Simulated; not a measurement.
# Ge4Os4, a composed functional: a self-consistent calculation at fixed positions

Program: an electronic-structure code (development build), plane waves with its own PAW datasets. The cell is a known structure type with other elements put in, then strained and with its atoms displaced. It was generated, and needn't be a real material.

## Input

Lengths are in Å, energies in eV and positions fractional. Keys for the starting density, mixing and convergence are left out.

```yaml
crystal:
  lattice:
    - [4.867775, -0.097674, -0.038867]
    - [-0.097674, 4.746174, 0.13419]
    - [-0.038867, 0.13419, 5.09757]
  atoms:
    - { symbol: Ge, position: [0.867295, 0.852458, 0.832254] }
    - { symbol: Ge, position: [0.649937, 0.161405, 0.362589] }
    - { symbol: Ge, position: [0.351265, 0.641287, 0.171381] }
    - { symbol: Ge, position: [0.186914, 0.358336, 0.656172] }
    - { symbol: Os, position: [0.124806, 0.133396, 0.153862] }
    - { symbol: Os, position: [0.398449, 0.915092, 0.632042] }
    - { symbol: Os, position: [0.654518, 0.363754, 0.885546] }
    - { symbol: Os, position: [0.896289, 0.636985, 0.368213] }
kpoints:
  mp_grid: { grid: [2, 2, 2], shift: [0, 0, 0] }
magnetization:
  spin_polarized: false
scf:
  occupations: { method: fermi_dirac, width: 0.0197 }
hamiltonian:
  pseudopotentials: { kind: paw }
  xc:
    exchange: pbe
    correlation: pbe
    exx: { coeff: 0.385, omega: 0.259 }
basis:
  ecutwfc: 420
```

## Result

The hybrid ran on the mesh above. Its free energy and density were then corrected to a 4×4×4 mesh, by adding the change that a PBE run showed between the two meshes.

- Free energy: -62730.5417 eV per cell, -7841.3177 eV per atom (its zero depends on the PAW datasets)
- Valence electrons: 120
- k-points at the start of the run: 8
- Spin: not polarised

Electrons near each atom are the smooth valence density's integral over a sphere (radii in Å: Ge 1.40, Os 1.40). The spheres may overlap, only waves up to 11 Å⁻¹ are summed, and the values aren't ionic charges.

| Atom | Electrons |
|---|---|
| Ge 1 | 13.37 |
| Ge 2 | 13.81 |
| Ge 3 | 13.29 |
| Ge 4 | 13.44 |
| Os 5 | 15.04 |
| Os 6 | 15.28 |
| Os 7 | 14.99 |
| Os 8 | 15.05 |

Long-wave Fourier components of the smooth valence density, as its integral over the cell times exp(-iG·r), in electrons:

| h k l | d, Å | Re | Im |
|---|---|---|---|
| 0 0 1 | 5.091 | -3.25 | -1.41 |
| 1 0 0 | 4.864 | 0.25 | -0.40 |
| 0 1 0 | 4.738 | 1.29 | -3.57 |
| 0 1 1 | 3.566 | -2.07 | 1.75 |
| 1 0 -1 | 3.542 | 4.37 | 4.94 |
| 1 0 1 | 3.493 | -0.11 | -0.91 |
| 1 -1 0 | 3.464 | -0.96 | -3.53 |
| 0 1 -1 | 3.379 | -3.19 | -3.81 |
| 1 1 0 | 3.328 | -2.05 | 4.40 |
| 1 -1 -1 | 2.932 | 15.3 | -6.32 |
| 1 1 1 | 2.823 | 17.7 | -14.1 |
| 1 -1 1 | 2.800 | 17.8 | 6.91 |
| 1 1 -1 | 2.750 | 22.1 | 6.67 |
| 0 0 2 | 2.546 | -16.7 | 1.15 |

This state isn't known to be the ground state.
